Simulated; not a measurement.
# Nb2S2Ge, a composed functional: a self-consistent calculation at fixed positions

Program: an electronic-structure code (development build), plane waves with its own PAW datasets. The cell is a known structure type with other elements put in, at an estimated volume. It was generated, and needn't be a real material.

## Input

Lengths are in Å, energies in eV and positions fractional. Keys for the starting density, mixing and convergence are left out.

```yaml
crystal:
  lattice:
    - [3.42088, 0.0, 0.0]
    - [-1.71044, 2.962572, 0.0]
    - [0.0, 0.0, 8.944099]
  atoms:
    - { symbol: Nb, position: [0.3333, 0.6667, 0.141] }
    - { symbol: Nb, position: [0.6667, 0.3333, 0.859] }
    - { symbol: S, position: [0.3333, 0.6667, 0.667] }
    - { symbol: S, position: [0.6667, 0.3333, 0.333] }
    - { symbol: Ge, position: [0.0, 0.0, 0.0] }
kpoints:
  mp_grid: { grid: [4, 4, 1], shift: [0, 0, 0] }
magnetization:
  spin_polarized: false
scf:
  occupations: { method: fermi_dirac, width: 0.0558 }
hamiltonian:
  pseudopotentials: { kind: paw }
  xc: { exchange: pbe, correlation: pbe, exx: { coeff: 0.148 } }
basis:
  ecutwfc: 420
```

## Result

The hybrid ran on the mesh above. Its free energy and density were then corrected to a 6×6×2 mesh, by adding the change that a PBE run showed between the two meshes.

- Free energy: -15207.8768 eV per cell, -3041.5754 eV per atom (its zero depends on the PAW datasets)
- Valence electrons: 52
- k-points at the start of the run: 7
- Spin: not polarised

Electrons near each atom are the smooth valence density's integral over a sphere (radii in Å: Nb 1.40, S 1.32, Ge 1.40). The spheres may overlap, only waves up to 11 Å⁻¹ are summed, and the values aren't ionic charges.

| Atom | Electrons |
|---|---|
| Nb 1 | 11.65 |
| Nb 2 | 11.65 |
| S 3 | 5.23 |
| S 4 | 5.23 |
| Ge 5 | 14.44 |

Long-wave Fourier components of the smooth valence density, as its integral over the cell times exp(-iG·r), in electrons:

| h k l | d, Å | Re | Im |
|---|---|---|---|
| 0 0 1 | 8.944 | 22.9 | 0.00 |
| 0 0 2 | 4.472 | 3.82 | 0.00 |
| 0 0 3 | 2.981 | 3.07 | 0.00 |
| 0 1 0 | 2.963 | 0.48 | 0.00 |
| 1 0 0 | 2.963 | 0.48 | 0.00 |
| 1 -1 0 | 2.963 | 0.47 | 0.00 |
| 0 1 1 | 2.812 | 11.4 | 0.00 |
| 0 1 -1 | 2.812 | 1.62 | 0.00 |
| 1 0 1 | 2.812 | 1.62 | 0.00 |
| 1 0 -1 | 2.812 | 11.4 | 0.00 |
| 1 -1 1 | 2.812 | 11.4 | 0.00 |
| 1 -1 -1 | 2.812 | 1.61 | 0.00 |
| 0 1 2 | 2.470 | 21.9 | 0.00 |
| 0 1 -2 | 2.470 | -0.94 | 0.00 |

This state isn't known to be the ground state.
